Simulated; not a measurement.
# F8Sc2Li2, r2SCAN: a self-consistent calculation at fixed positions

Program: an electronic-structure code (development build), plane waves with its own PAW datasets. The cell is strained, with displaced atoms. It was generated, and needn't be a real material.

## Input

Lengths are in Å, energies in eV and positions fractional. Keys for the starting density, mixing and convergence are left out.

```yaml
crystal:
  lattice:
    - [0.044153, 5.14501, -0.035084]
    - [5.169452, 0.044153, 0.009404]
    - [2.597291, 2.630067, -5.173498]
  atoms:
    - { symbol: F, position: [0.124508, 0.335688, 0.913903] }
    - { symbol: F, position: [0.835689, 0.962704, 0.415629] }
    - { symbol: F, position: [0.461296, 0.749991, 0.904898] }
    - { symbol: F, position: [0.252935, 0.623169, 0.412343] }
    - { symbol: F, position: [0.877775, 0.661557, 0.08362] }
    - { symbol: F, position: [0.165543, 0.025443, 0.595238] }
    - { symbol: F, position: [0.542567, 0.260067, 0.073395] }
    - { symbol: F, position: [0.741804, 0.38921, 0.587562] }
    - { symbol: Sc, position: [0.876978, 0.631916, 0.750724] }
    - { symbol: Sc, position: [0.12934, 0.367351, 0.254845] }
    - { symbol: Li, position: [0.381666, 0.118656, 0.743506] }
    - { symbol: Li, position: [0.634551, 0.873447, 0.247706] }
kpoints:
  mp_grid: { grid: [4, 4, 4], shift: [0.0, 0.0, 0.0] }
magnetization:
  spin_polarized: false
scf:
  occupations: { method: tetrahedron }
  lower_state_search: "off"
hamiltonian:
  pseudopotentials: { kind: paw }
  xc: r2scan
basis:
  ecutwfc: 500
```

## Result

- Free energy: -11192.6516 eV per cell, -932.7210 eV per atom (its zero depends on the PAW datasets)
- Valence electrons: 84
- k-points at the start of the run: 36
- Spin: not polarised

Electrons near each atom are the smooth valence density's integral over a sphere (radii in Å: F 0.96, Sc 1.40, Li 1.40). The spheres may overlap, only waves up to 11 Å⁻¹ are summed, and the values aren't ionic charges.

| Atom | Electrons |
|---|---|
| F 1 | 6.75 |
| F 2 | 6.76 |
| F 3 | 6.76 |
| F 4 | 6.75 |
| F 5 | 6.76 |
| F 6 | 6.76 |
| F 7 | 6.76 |
| F 8 | 6.75 |
| Sc 9 | 9.53 |
| Sc 10 | 9.41 |
| Li 11 | 3.53 |
| Li 12 | 3.36 |

Long-wave Fourier components of the smooth valence density, as its integral over the cell times exp(-iG·r), in electrons:

| h k l | d, Å | Re | Im |
|---|---|---|---|
| 0 0 1 | 5.160 | 0.07 | 1.27 |
| 1 0 1 | 4.629 | -10.9 | -0.28 |
| 0 1 0 | 4.629 | -11.7 | 0.86 |
| 0 1 1 | 4.614 | -12.3 | -0.45 |
| 1 0 0 | 4.579 | 11.0 | 0.00 |
| 1 1 1 | 3.678 | 0.09 | 0.18 |
| 1 -1 0 | 3.615 | 1.07 | -0.88 |
| 1 1 2 | 3.005 | 12.5 | 0.75 |
| 1 1 0 | 2.985 | -12.2 | 0.09 |
| 1 -1 1 | 2.978 | 13.7 | -0.57 |
| 1 -1 -1 | 2.944 | -13.8 | 0.26 |
| 1 0 2 | 2.878 | 5.48 | 0.80 |
| 0 1 -1 | 2.869 | -5.13 | -1.17 |
| 0 1 2 | 2.859 | -6.10 | -1.06 |

This state isn't known to be the ground state.
